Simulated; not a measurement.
# Er2Br4, a composed functional: a self-consistent calculation at fixed positions

Program: an electronic-structure code (development build), plane waves with its own PAW datasets. The cell is a known structure type with other elements put in, at an estimated volume. It was generated, and needn't be a real material.

## Input

Lengths are in Å, energies in eV and positions fractional. Keys for the starting density, mixing and convergence are left out.

```yaml
crystal:
  lattice:
    - [6.585964, 0.0, 0.0]
    - [0.0, 6.786498, 0.0]
    - [0.0, 0.0, 4.43286]
  atoms:
    - { symbol: Er, position: [0.0, 0.0, 0.0] }
    - { symbol: Er, position: [0.5, 0.5, 0.5] }
    - { symbol: Br, position: [0.275, 0.325, 0.0] }
    - { symbol: Br, position: [0.725, 0.675, 0.0] }
    - { symbol: Br, position: [0.775, 0.175, 0.5] }
    - { symbol: Br, position: [0.225, 0.825, 0.5] }
kpoints:
  mp_grid: { grid: [3, 3, 4], shift: [0.5, 0.0, 0.5] }
magnetization:
  spin_polarized: false
scf:
  occupations: { method: methfessel_paxton, width: 0.1176 }
hamiltonian:
  pseudopotentials: { kind: paw }
  xc: { exchange: r2scan, correlation: pbe }
basis:
  ecutwfc: 500
```

## Result

- Free energy: -35371.5374 eV per cell, -5895.2562 eV per atom (its zero depends on the PAW datasets)
- Energy extrapolated to zero smearing: -35371.5010 eV per cell
- Valence electrons: 72
- k-points at the start of the run: 8
- Spin: not polarised

Electrons near each atom are the smooth valence density's integral over a sphere (radii in Å: Er 1.40, Br 1.40). The spheres may overlap, only waves up to 11 Å⁻¹ are summed, and the values aren't ionic charges.

| Atom | Electrons |
|---|---|
| Er 1 | 20.00 |
| Er 2 | 20.00 |
| Br 3 | 6.20 |
| Br 4 | 6.20 |
| Br 5 | 6.20 |
| Br 6 | 6.20 |

Long-wave Fourier components of the smooth valence density, as its integral over the cell times exp(-iG·r), in electrons:

| h k l | d, Å | Re | Im |
|---|---|---|---|
| 1 1 0 | 4.726 | 37.4 | 0.00 |
| 1 -1 0 | 4.726 | 37.4 | 0.00 |
| 0 1 1 | 3.711 | 25.5 | 0.00 |
| 0 1 -1 | 3.711 | 25.5 | 0.00 |
| 1 0 1 | 3.677 | 30.2 | 0.00 |
| 1 0 -1 | 3.677 | 30.2 | 0.00 |
| 0 2 0 | 3.393 | 23.2 | 0.00 |
| 2 0 0 | 3.293 | 18.2 | 0.00 |
| 1 1 1 | 3.233 | -11.7 | 0.00 |
| 1 1 -1 | 3.233 | -11.7 | 0.00 |
| 1 -1 1 | 3.233 | 11.7 | 0.00 |
| 1 -1 -1 | 3.233 | 11.7 | 0.00 |
| 1 2 0 | 3.016 | 9.32 | 0.00 |
| 1 -2 0 | 3.016 | -9.32 | 0.00 |

This state isn't known to be the ground state.
